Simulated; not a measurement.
# Cl5Sc2Cs2, PBE: a self-consistent calculation at fixed positions

Program: an electronic-structure code (development build), plane waves with its own PAW datasets. The cell is a crystal's, with a point defect. It was generated, and needn't be a real material.

## Input

Lengths are in Å, energies in eV and positions fractional. Keys for the starting density, mixing and convergence are left out.

```yaml
crystal:
  lattice:
    - [7.3214, -0.038586, -0.028144]
    - [-3.694117, 6.451027, -0.046295]
    - [-0.023147, -0.057329, 6.093439]
  atoms:
    - { symbol: Cl, position: [0.093104, 0.770925, 0.265045] }
    - { symbol: Cl, position: [0.351693, 0.14853, 0.772777] }
    - { symbol: Cl, position: [0.13636, 0.332114, 0.214264] }
    - { symbol: Cl, position: [0.867, 0.153566, 0.780683] }
    - { symbol: Cl, position: [0.687922, 0.832759, 0.242203] }
    - { symbol: Sc, position: [0.971182, 0.036696, 0.02333] }
    - { symbol: Sc, position: [0.992357, 0.96597, 0.529231] }
    - { symbol: Cs, position: [0.335933, 0.659547, 0.746946] }
    - { symbol: Cs, position: [0.697509, 0.425886, 0.259038] }
kpoints:
  mp_grid: { grid: [3, 3, 3], shift: [0.5, 0.0, 0.0] }
magnetization:
  spin_polarized: false
scf:
  occupations: { method: fermi_dirac, width: 0.087 }
  lower_state_search: "off"
hamiltonian:
  pseudopotentials: { kind: paw }
  xc: pbe
basis:
  ecutwfc: 420
```

## Result

- Free energy: -21023.1918 eV per cell, -2335.9102 eV per atom (its zero depends on the PAW datasets)
- Energy extrapolated to zero smearing: -21023.1346 eV per cell
- Valence electrons: 75
- k-points at the start of the run: 14
- Spin: not polarised

Electrons near each atom are the smooth valence density's integral over a sphere (radii in Å: Cl 1.28, Sc 1.40, Cs 1.40). The spheres may overlap, only waves up to 11 Å⁻¹ are summed, and the values aren't ionic charges.

| Atom | Electrons |
|---|---|
| Cl 1 | 6.30 |
| Cl 2 | 6.20 |
| Cl 3 | 6.33 |
| Cl 4 | 6.47 |
| Cl 5 | 6.34 |
| Sc 6 | 10.31 |
| Sc 7 | 9.60 |
| Cs 8 | 6.68 |
| Cs 9 | 6.74 |

Long-wave Fourier components of the smooth valence density, as its integral over the cell times exp(-iG·r), in electrons:

| h k l | d, Å | Re | Im |
|---|---|---|---|
| 0 1 0 | 6.431 | 16.5 | -1.20 |
| 1 -1 0 | 6.391 | 17.6 | 6.46 |
| 1 0 0 | 6.334 | 20.2 | 0.13 |
| 0 0 1 | 6.093 | 2.69 | -5.48 |
| 0 1 -1 | 4.465 | -5.12 | -13.6 |
| 1 0 -1 | 4.426 | -7.24 | 6.56 |
| 1 -1 1 | 4.416 | -4.38 | 3.43 |
| 1 -1 -1 | 4.404 | 5.12 | 10.0 |
| 0 1 1 | 4.382 | 6.83 | 1.14 |
| 1 0 1 | 4.356 | 8.34 | -5.19 |
| 1 -2 0 | 3.717 | 15.3 | 4.88 |
| 1 1 0 | 3.683 | 15.7 | 1.35 |
| 2 -1 0 | 3.660 | 9.86 | 8.14 |
| 0 2 0 | 3.215 | 2.54 | -0.16 |

This state isn't known to be the ground state.
